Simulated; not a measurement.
# NdCuGa3, r2SCAN +U: a self-consistent calculation at fixed positions

Program: an electronic-structure code (development build), plane waves with its own PAW datasets. The cell is a known structure type with other elements put in, at an estimated volume. It was generated, and needn't be a real material.

## Input

Lengths are in Å, energies in eV and positions fractional. Keys for the starting density, mixing and convergence are left out.

```yaml
crystal:
  lattice:
    - [0.0, 4.21368047, 0.0]
    - [4.21368047, 0.0, 0.0]
    - [2.10684074, 2.10684074, -5.36702615]
  atoms:
    - { symbol: Nd, position: [0.1483, 0.1483, 0.7034] }
    - { symbol: Cu, position: [0.52047, 0.52047, 0.95906] }
    - { symbol: Ga, position: [0.89813, 0.39813, 0.20374] }
    - { symbol: Ga, position: [0.39813, 0.89813, 0.20374] }
    - { symbol: Ga, position: [0.74362, 0.74362, 0.51276] }
kpoints:
  mp_grid: { grid: [5, 5, 4], shift: [0.0, 0.0, 0.5] }
magnetization:
  spin_polarized: true
scf:
  occupations: { method: fermi_dirac }
hamiltonian:
  pseudopotentials: { kind: paw }
  xc: r2scan
  hubbard:
    projectors: atomic
    sites:
      - { species: Cu, l: d, u: 7.04, j: 0.99 }
      - { species: Nd, l: f, u: 5.81, j: 0.99 }
basis:
  ecutwfc: 500
```

## Result

- Free energy: -25350.7473 eV per cell, -5070.1495 eV per atom (its zero depends on the PAW datasets)
- Energy extrapolated to zero smearing: -25350.7319 eV per cell
- Valence electrons: 72
- k-points at the start of the run: 30
- Spin: collinear
- Total spin moment of the cell: about 3.0 μB

Electrons near each atom are the smooth valence density's integral over a sphere (radii in Å: Nd 1.40, Cu 1.40, Ga 1.40). The spheres may overlap, only waves up to 11 Å⁻¹ are summed, and the values aren't ionic charges. The spin moments are the program's own, from other spheres that don't overlap.

| Atom | Electrons | Spin moment, μB |
|---|---|---|
| Nd 1 | 11.36 | 3.05 |
| Cu 2 | 18.84 | -0.01 |
| Ga 3 | 12.10 | -0.01 |
| Ga 4 | 12.10 | -0.01 |
| Ga 5 | 12.30 | -0.01 |

Long-wave Fourier components of the smooth valence density, as the integral over the cell of the density times exp(-iG·r), in electrons:

| h k l | d, Å | Re | Im |
|---|---|---|---|
| 0 0 1 | 5.367 | 8.92 | -6.32 |
| 0 1 0 | 3.922 | -11.4 | 5.57 |
| 1 0 0 | 3.922 | -11.4 | 5.57 |
| 0 1 1 | 3.922 | -11.4 | -5.57 |
| 1 0 1 | 3.922 | -11.4 | -5.57 |
| 1 1 1 | 2.979 | 11.8 | 0.00 |
| 1 -1 0 | 2.979 | 11.8 | 0.00 |
| 0 1 -1 | 2.727 | -17.2 | -5.22 |
| 1 0 -1 | 2.727 | -17.2 | -5.22 |
| 0 1 2 | 2.727 | -17.2 | 5.22 |
| 1 0 2 | 2.727 | -17.2 | 5.22 |
| 0 0 2 | 2.683 | 1.69 | -6.94 |
| 1 1 0 | 2.605 | -1.50 | -25.2 |
| 1 1 2 | 2.605 | -1.49 | 25.2 |

This state isn't known to be the ground state. An open f shell has many self-consistent states, and a run often ends in a higher one.
